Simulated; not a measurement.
# Mn2Li2O4, RPBE: a self-consistent calculation at fixed positions

Program: an electronic-structure code (development build), plane waves with its own PAW datasets. The cell is strained, with displaced atoms. It was generated, and needn't be a real material.

## Input

Lengths are in Å, energies in eV and positions fractional. Keys for the starting density, mixing and convergence are left out.

```yaml
crystal:
  lattice:
    - [2.773494, -0.007481, 0.05175]
    - [-0.015355, 5.618085, -0.094771]
    - [0.084349, -0.075264, 4.62819]
  atoms:
    - { symbol: Mn, position: [0.250623, 0.629933, 0.243187] }
    - { symbol: Mn, position: [0.734643, 0.368231, 0.752098] }
    - { symbol: Li, position: [0.256486, 0.125956, 0.238946] }
    - { symbol: Li, position: [0.750094, 0.877396, 0.749077] }
    - { symbol: O, position: [0.241698, 0.138266, 0.758421] }
    - { symbol: O, position: [0.726489, 0.854991, 0.236211] }
    - { symbol: O, position: [0.250092, 0.602267, 0.750468] }
    - { symbol: O, position: [0.75441, 0.408137, 0.255873] }
kpoints:
  mp_grid: { grid: [6, 3, 4], shift: [0.0, 0.0, 0.5] }
magnetization:
  spin_polarized: false
scf:
  occupations: { method: fermi_dirac }
  lower_state_search: "off"
hamiltonian:
  pseudopotentials: { kind: paw }
  xc: rpbe
basis:
  ecutwfc: 420
```

## Result

- Free energy: -10496.1469 eV per cell, -1312.0184 eV per atom (its zero depends on the PAW datasets)
- Energy extrapolated to zero smearing: -10495.9683 eV per cell
- Valence electrons: 60
- k-points at the start of the run: 36
- Spin: not polarised

Electrons near each atom are the smooth valence density's integral over a sphere (radii in Å: Mn 1.40, Li 1.40, O 0.95). The spheres may overlap, only waves up to 11 Å⁻¹ are summed, and the values aren't ionic charges.

| Atom | Electrons |
|---|---|
| Mn 1 | 15.68 |
| Mn 2 | 15.44 |
| Li 3 | 3.27 |
| Li 4 | 3.39 |
| O 5 | 5.72 |
| O 6 | 5.74 |
| O 7 | 5.71 |
| O 8 | 5.74 |

Long-wave Fourier components of the smooth valence density, as its integral over the cell times exp(-iG·r), in electrons:

| h k l | d, Å | Re | Im |
|---|---|---|---|
| 0 1 0 | 5.616 | -16.5 | 0.31 |
| 0 0 1 | 4.624 | 1.43 | 0.06 |
| 0 1 -1 | 3.629 | -15.6 | -0.09 |
| 0 1 1 | 3.513 | 15.8 | 0.85 |
| 0 2 0 | 2.808 | -0.28 | -0.27 |
| 1 0 0 | 2.772 | -1.36 | -0.08 |
| 1 -1 0 | 2.490 | -9.10 | -0.17 |
| 1 1 0 | 2.481 | 9.61 | -0.16 |
| 0 2 -1 | 2.436 | 6.44 | -0.12 |
| 1 0 1 | 2.417 | -6.13 | -0.53 |
| 0 2 1 | 2.366 | -6.81 | -0.69 |
| 1 0 -1 | 2.340 | 5.99 | -0.31 |
| 0 0 2 | 2.312 | -34.8 | -0.71 |
| 1 -1 1 | 2.237 | 8.84 | 1.08 |

This state isn't known to be the ground state.
